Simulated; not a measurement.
# Ga2N7SrLi2, a composed functional: a self-consistent calculation at fixed positions

Program: an electronic-structure code (development build), plane waves with its own PAW datasets. The cell is a known structure type with other elements put in, at an estimated volume, with no exact symmetry. It was generated, and needn't be a real material.

## Input

Lengths are in Å, energies in eV and positions fractional. Keys for the starting density, mixing and convergence are left out.

```yaml
crystal:
  lattice:
    - [-0.02244088, 4.10766573, 0.08982593]
    - [3.98373367, -0.02244088, 0.00365264]
    - [1.97223156, 1.83566634, -9.36043353]
  atoms:
    - { symbol: Ga, position: [0.385249, 0.38765, 0.232144] }
    - { symbol: Ga, position: [0.618861, 0.61659, 0.766801] }
    - { symbol: "N", position: [0.280491, 0.290433, 0.434905] }
    - { symbol: "N", position: [0.715693, 0.719233, 0.566553] }
    - { symbol: "N", position: [0.612377, 0.093298, 0.797603] }
    - { symbol: "N", position: [0.102082, 0.605299, 0.802603] }
    - { symbol: "N", position: [0.399837, 0.902125, 0.199728] }
    - { symbol: "N", position: [0.895557, 0.386018, 0.204847] }
    - { symbol: Sr, position: [0.003375, 0.995348, 0.002543] }
    - { symbol: "N", position: [0.499023, 0.496786, 0.999762] }
    - { symbol: Li, position: [0.750944, 0.252263, 0.499002] }
    - { symbol: Li, position: [0.236819, 0.743588, 0.501705] }
kpoints:
  mp_grid: { grid: [5, 5, 2], shift: [0.0, 0.0, 0.5] }
magnetization:
  spin_polarized: false
scf:
  occupations: { method: fermi_dirac }
  lower_state_search: "off"
hamiltonian:
  pseudopotentials: { kind: paw }
  xc:
    exchange: { pbe: { weight: 1.0, kappa: 0.529, mu: 0.1402 } }
    correlation: pbesol
basis:
  ecutwfc: 420
```

## Result

- Free energy: -14045.0471 eV per cell, -1170.4206 eV per atom (its zero depends on the PAW datasets)
- Energy extrapolated to zero smearing: -14044.8584 eV per cell
- Valence electrons: 77
- k-points at the start of the run: 25
- Spin: not polarised

Electrons near each atom are the smooth valence density's integral over a sphere (radii in Å: Ga 1.40, N 1.02, Sr 1.40, Li 1.40). The spheres may overlap, only waves up to 11 Å⁻¹ are summed, and the values aren't ionic charges.

| Atom | Electrons |
|---|---|
| Ga 1 | 12.83 |
| Ga 2 | 12.86 |
| N 3 | 4.53 |
| N 4 | 4.55 |
| N 5 | 4.48 |
| N 6 | 4.45 |
| N 7 | 4.49 |
| N 8 | 4.46 |
| Sr 9 | 8.09 |
| N 10 | 4.41 |
| Li 11 | 3.14 |
| Li 12 | 3.15 |

Long-wave Fourier components of the smooth valence density, as its integral over the cell times exp(-iG·r), in electrons:

| h k l | d, Å | Re | Im |
|---|---|---|---|
| 0 0 1 | 9.400 | 7.90 | -0.12 |
| 0 0 2 | 4.700 | -13.4 | -0.22 |
| 1 0 0 | 4.047 | -14.4 | 0.32 |
| 1 0 1 | 3.974 | -15.0 | -0.04 |
| 0 1 0 | 3.899 | -14.6 | 0.29 |
| 0 1 1 | 3.895 | -14.6 | 0.31 |
| 1 0 -1 | 3.505 | 17.4 | -0.37 |
| 1 0 2 | 3.367 | 16.9 | -0.32 |
| 0 1 -1 | 3.365 | 17.6 | 0.00 |
| 0 1 2 | 3.359 | 16.4 | -0.45 |
| 0 0 3 | 3.134 | -14.6 | 0.03 |
| 1 -1 0 | 2.875 | 15.3 | 0.39 |
| 1 1 1 | 2.843 | 15.2 | -0.66 |
| 1 0 -2 | 2.835 | 11.2 | -1.05 |

This state isn't known to be the ground state.
